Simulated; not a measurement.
# SrGaHSiRh3F9, PBE: a self-consistent calculation at fixed positions

Program: an electronic-structure code (development build), plane waves with its own PAW datasets. The cell is a stack of two films. It was generated, and needn't be a real material.

## Input

Lengths are in Å, energies in eV and positions fractional. Keys for the starting density, mixing and convergence are left out.

```yaml
crystal:
  lattice:
    - [4.585362, -0.022135, 0.080731]
    - [2.311848, -3.911932, 0.07228]
    - [0.232618, -0.106183, 13.218332]
  atoms:
    - { symbol: Sr, position: [0.173486, 0.868004, 0.250868] }
    - { symbol: Ga, position: [0.864619, 0.603838, 0.101186] }
    - { symbol: H, position: [0.836518, 0.605513, 0.228486] }
    - { symbol: Si, position: [0.492442, 0.282375, 0.06766] }
    - { symbol: Rh, position: [0.230543, 0.521577, 0.490748], spin: 1.0 }
    - { symbol: Rh, position: [0.53976, 0.812797, 0.918474], spin: 1.0 }
    - { symbol: Rh, position: [0.861285, 0.175898, 0.699381], spin: 1.0 }
    - { symbol: F, position: [0.192365, 0.172386, 0.796807] }
    - { symbol: F, position: [0.878061, 0.866712, 0.809251] }
    - { symbol: F, position: [0.539254, 0.498334, 0.811808] }
    - { symbol: F, position: [0.867373, 0.669802, 0.620565] }
    - { symbol: F, position: [0.379071, 0.663564, 0.613661] }
    - { symbol: F, position: [0.330393, 0.176436, 0.624526] }
    - { symbol: F, position: [0.512324, 0.34563, 0.411691] }
    - { symbol: F, position: [0.029734, 0.793622, 0.415981] }
    - { symbol: F, position: [0.017076, 0.309395, 0.396991] }
kpoints:
  mp_grid: { grid: [5, 5, 2], shift: [0.0, 0.0, 0.0] }
magnetization:
  spin_polarized: true
scf:
  occupations: { method: methfessel_paxton, width: 0.0161 }
hamiltonian:
  pseudopotentials: { kind: paw }
  xc: pbe
basis:
  ecutwfc: 420
```

## Result

- Free energy: -34442.4259 eV per cell, -2152.6516 eV per atom (its zero depends on the PAW datasets)
- Energy extrapolated to zero smearing: -34442.4259 eV per cell
- Valence electrons: 142
- k-points at the start of the run: 26
- Spin: collinear
- Total spin moment of the cell: about 2.0 μB

Electrons near each atom are the smooth valence density's integral over a sphere (radii in Å: Sr 1.40, Ga 1.40, H 0.66, Si 1.40, Rh 1.40, F 0.96). The spheres may overlap, only waves up to 11 Å⁻¹ are summed, and the values aren't ionic charges. The spin moments are the program's own, from other spheres that don't overlap.

| Atom | Electrons | Spin moment, μB |
|---|---|---|
| Sr 1 | 8.03 | 0.00 |
| Ga 2 | 12.09 | 0.00 |
| H 3 | 0.67 | 0.00 |
| Si 4 | 3.02 | -0.02 |
| Rh 5 | 19.66 | 0.28 |
| Rh 6 | 15.79 | 0.47 |
| Rh 7 | 15.79 | 0.28 |
| F 8 | 6.62 | 0.05 |
| F 9 | 6.64 | 0.05 |
| F 10 | 6.65 | 0.03 |
| F 11 | 6.63 | 0.08 |
| F 12 | 6.63 | 0.01 |
| F 13 | 6.62 | 0.14 |
| F 14 | 7.22 | 0.07 |
| F 15 | 7.38 | 0.07 |
| F 16 | 6.68 | 0.00 |

Long-wave Fourier components of the smooth valence density, as its integral over the cell times exp(-iG·r), in electrons:

| h k l | d, Å | Re | Im |
|---|---|---|---|
| 0 0 1 | 13.211 | -18.9 | 25.8 |
| 0 0 2 | 6.606 | 1.49 | 3.05 |
| 0 0 3 | 4.404 | -6.32 | -14.4 |
| 1 1 0 | 3.968 | -1.02 | 2.21 |
| 1 0 0 | 3.936 | 8.84 | -3.03 |
| 0 1 0 | 3.900 | -13.6 | 10.8 |
| 1 1 1 | 3.841 | -8.55 | -20.1 |
| 1 0 1 | 3.795 | -21.3 | 13.5 |
| 1 1 -1 | 3.760 | -24.0 | -27.6 |
| 0 1 1 | 3.757 | 20.6 | 25.9 |
| 1 0 -1 | 3.749 | -4.78 | 32.7 |
| 0 1 -1 | 3.725 | 6.15 | 4.10 |
| 1 1 2 | 3.461 | -17.6 | 21.0 |
| 1 0 2 | 3.414 | -4.86 | -21.4 |

This state isn't known to be the ground state.
